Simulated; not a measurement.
# O10RbNb3Sr2, PBE: a self-consistent calculation at fixed positions

Program: an electronic-structure code (development build), plane waves with its own PAW datasets. The cell is disordered. It was generated, and needn't be a real material.

## Input

Lengths are in Å, energies in eV and positions fractional. Keys for the starting density, mixing and convergence are left out.

```yaml
crystal:
  lattice:
    - [6.436066, 1.242148, -1.009403]
    - [-0.776925, 6.471512, 0.978133]
    - [1.020355, -0.107541, 5.269494]
  atoms:
    - { symbol: O, position: [0.108721, 0.537339, 0.369528] }
    - { symbol: O, position: [0.358048, 0.507828, 0.067082] }
    - { symbol: O, position: [0.206696, 0.70265, 0.795593] }
    - { symbol: O, position: [0.549189, 0.738795, 0.895415] }
    - { symbol: O, position: [0.518097, 0.641004, 0.200231] }
    - { symbol: O, position: [0.2592, 0.087171, 0.817105] }
    - { symbol: Rb, position: [0.85074, 0.128655, 0.493378] }
    - { symbol: O, position: [0.207222, 0.292517, 0.382523] }
    - { symbol: O, position: [0.890109, 0.043141, 0.992427] }
    - { symbol: Nb, position: [0.836817, 0.729455, 0.202077] }
    - { symbol: Nb, position: [0.241689, 0.853949, 0.255376] }
    - { symbol: Nb, position: [0.551391, 0.112676, 0.030069] }
    - { symbol: Sr, position: [0.463931, 0.46805, 0.624018] }
    - { symbol: Sr, position: [0.040429, 0.379545, 0.947246] }
    - { symbol: O, position: [0.40035, 0.111959, 0.424714] }
    - { symbol: O, position: [0.072843, 0.917169, 0.840454] }
kpoints:
  mp_grid: { grid: [3, 3, 4], shift: [0.5, 0.5, 0.0] }
magnetization:
  spin_polarized: false
scf:
  occupations: { method: fermi_dirac }
  lower_state_search: "off"
hamiltonian:
  pseudopotentials: { kind: paw }
  xc: pbe
basis:
  ecutwfc: 420
```

## Result

- Free energy: -29663.4555 eV per cell, -1853.9660 eV per atom (its zero depends on the PAW datasets)
- Energy extrapolated to zero smearing: -29663.2571 eV per cell
- Valence electrons: 128
- k-points at the start of the run: 19
- Spin: not polarised

Electrons near each atom are the smooth valence density's integral over a sphere (radii in Å: O 0.95, Rb 1.40, Nb 1.40, Sr 1.40). The spheres may overlap, only waves up to 11 Å⁻¹ are summed, and the values aren't ionic charges.

| Atom | Electrons |
|---|---|
| O 1 | 5.54 |
| O 2 | 5.54 |
| O 3 | 5.50 |
| O 4 | 5.44 |
| O 5 | 5.57 |
| O 6 | 5.50 |
| Rb 7 | 7.59 |
| O 8 | 5.50 |
| O 9 | 5.63 |
| Nb 10 | 11.19 |
| Nb 11 | 10.99 |
| Nb 12 | 11.11 |
| Sr 13 | 8.19 |
| Sr 14 | 8.19 |
| O 15 | 5.50 |
| O 16 | 5.48 |

Long-wave Fourier components of the smooth valence density, as its integral over the cell times exp(-iG·r), in electrons:

| h k l | d, Å | Re | Im |
|---|---|---|---|
| 1 0 0 | 6.622 | -2.51 | -20.4 |
| 0 1 0 | 6.549 | 6.04 | 6.24 |
| 0 0 1 | 5.338 | 18.3 | -13.6 |
| 1 1 0 | 4.762 | 3.24 | 7.31 |
| 1 -1 0 | 4.558 | 4.05 | 4.81 |
| 0 1 1 | 4.362 | 15.2 | 11.4 |
| 1 0 1 | 4.211 | 0.98 | 5.49 |
| 1 0 -1 | 4.103 | -4.67 | 4.82 |
| 0 1 -1 | 3.945 | -2.88 | 6.27 |
| 1 1 1 | 3.731 | 3.25 | 11.6 |
| 1 -1 -1 | 3.560 | 0.50 | 2.41 |
| 1 1 -1 | 3.399 | -3.14 | -11.9 |
| 1 -1 1 | 3.379 | -2.67 | 6.06 |
| 2 0 0 | 3.311 | 3.97 | 3.06 |

This state isn't known to be the ground state.
